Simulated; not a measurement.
# S4GaInNb, PBE +U: a self-consistent calculation at fixed positions

Program: an electronic-structure code (development build), plane waves with its own PAW datasets. The cell is a known structure type with other elements put in, then strained and with its atoms displaced. It was generated, and needn't be a real material.

## Input

Lengths are in Å, energies in eV and positions fractional. Keys for the starting density, mixing and convergence are left out.

```yaml
crystal:
  lattice:
    - [3.782872, -0.005897, 0.030062]
    - [-1.896543, 3.135561, 0.024143]
    - [0.097712, 0.147025, 12.375837]
  atoms:
    - { symbol: S, position: [0.990042, 0.975005, 0.343222] }
    - { symbol: S, position: [0.297872, 0.629136, 0.098483] }
    - { symbol: Ga, position: [0.327475, 0.640886, 0.285302] }
    - { symbol: In, position: [0.314318, 0.647054, 0.805068] }
    - { symbol: Nb, position: [0.009789, 0.024771, 0.527506], spin: 1.0 }
    - { symbol: S, position: [0.678895, 0.334157, 0.921387] }
    - { symbol: S, position: [0.341668, 0.635, 0.614136] }
kpoints:
  mp_grid: { grid: [6, 6, 2], shift: [0.5, 0.0, 0.0] }
magnetization:
  spin_polarized: true
scf:
  occupations: { method: fermi_dirac }
hamiltonian:
  pseudopotentials: { kind: paw }
  xc: pbe
  hubbard:
    projectors: all-electron-ortho-atomic
    sites: [{ species: Nb, l: d, u_eff: 1.98 }]
    double_counting: amf
basis:
  ecutwfc: 420
```

## Result

- Free energy: -17541.4730 eV per cell, -2505.9247 eV per atom (its zero depends on the PAW datasets)
- Energy extrapolated to zero smearing: -17541.4076 eV per cell
- Valence electrons: 63
- k-points at the start of the run: 36
- Spin: collinear
- Total spin moment of the cell: about 0.2 μB

Electrons near each atom are the smooth valence density's integral over a sphere (radii in Å: S 1.32, Ga 1.40, In 1.40, Nb 1.40). The spheres may overlap, only waves up to 11 Å⁻¹ are summed, and the values aren't ionic charges. The spin moments are the program's own, from other spheres that don't overlap.

| Atom | Electrons | Spin moment, μB |
|---|---|---|
| S 1 | 5.73 | 0.00 |
| S 2 | 5.05 | 0.08 |
| Ga 3 | 12.44 | 0.00 |
| In 4 | 11.56 | 0.00 |
| Nb 5 | 11.66 | 0.04 |
| S 6 | 5.21 | 0.00 |
| S 7 | 5.79 | 0.00 |

Eigenvalues of the Hubbard occupation matrices (spin up; spin down):

- Nb 5 4d: 0.22 0.39 0.40 0.48 0.76; 0.21 0.37 0.40 0.49 0.72

Long-wave Fourier components of the smooth valence density, as its integral over the cell times exp(-iG·r), in electrons:

| h k l | d, Å | Re | Im |
|---|---|---|---|
| 0 0 1 | 12.372 | -8.47 | -0.08 |
| 0 0 2 | 6.186 | -5.57 | 7.32 |
| 0 0 3 | 4.124 | -4.55 | 10.4 |
| 1 -1 0 | 3.243 | -1.18 | 19.0 |
| 1 0 0 | 3.233 | -0.97 | -18.5 |
| 1 0 1 | 3.148 | -11.5 | 0.58 |
| 1 -1 1 | 3.138 | -8.63 | -3.99 |
| 1 -1 -1 | 3.136 | -13.3 | -0.44 |
| 0 1 0 | 3.132 | -5.92 | 14.4 |
| 1 0 -1 | 3.108 | -6.90 | 2.46 |
| 0 0 4 | 3.093 | 4.58 | -21.0 |
| 0 1 1 | 3.054 | -7.18 | -1.18 |
| 0 1 -1 | 3.019 | -12.3 | -0.09 |
| 1 0 2 | 2.897 | 11.4 | 9.63 |

This state isn't known to be the ground state.
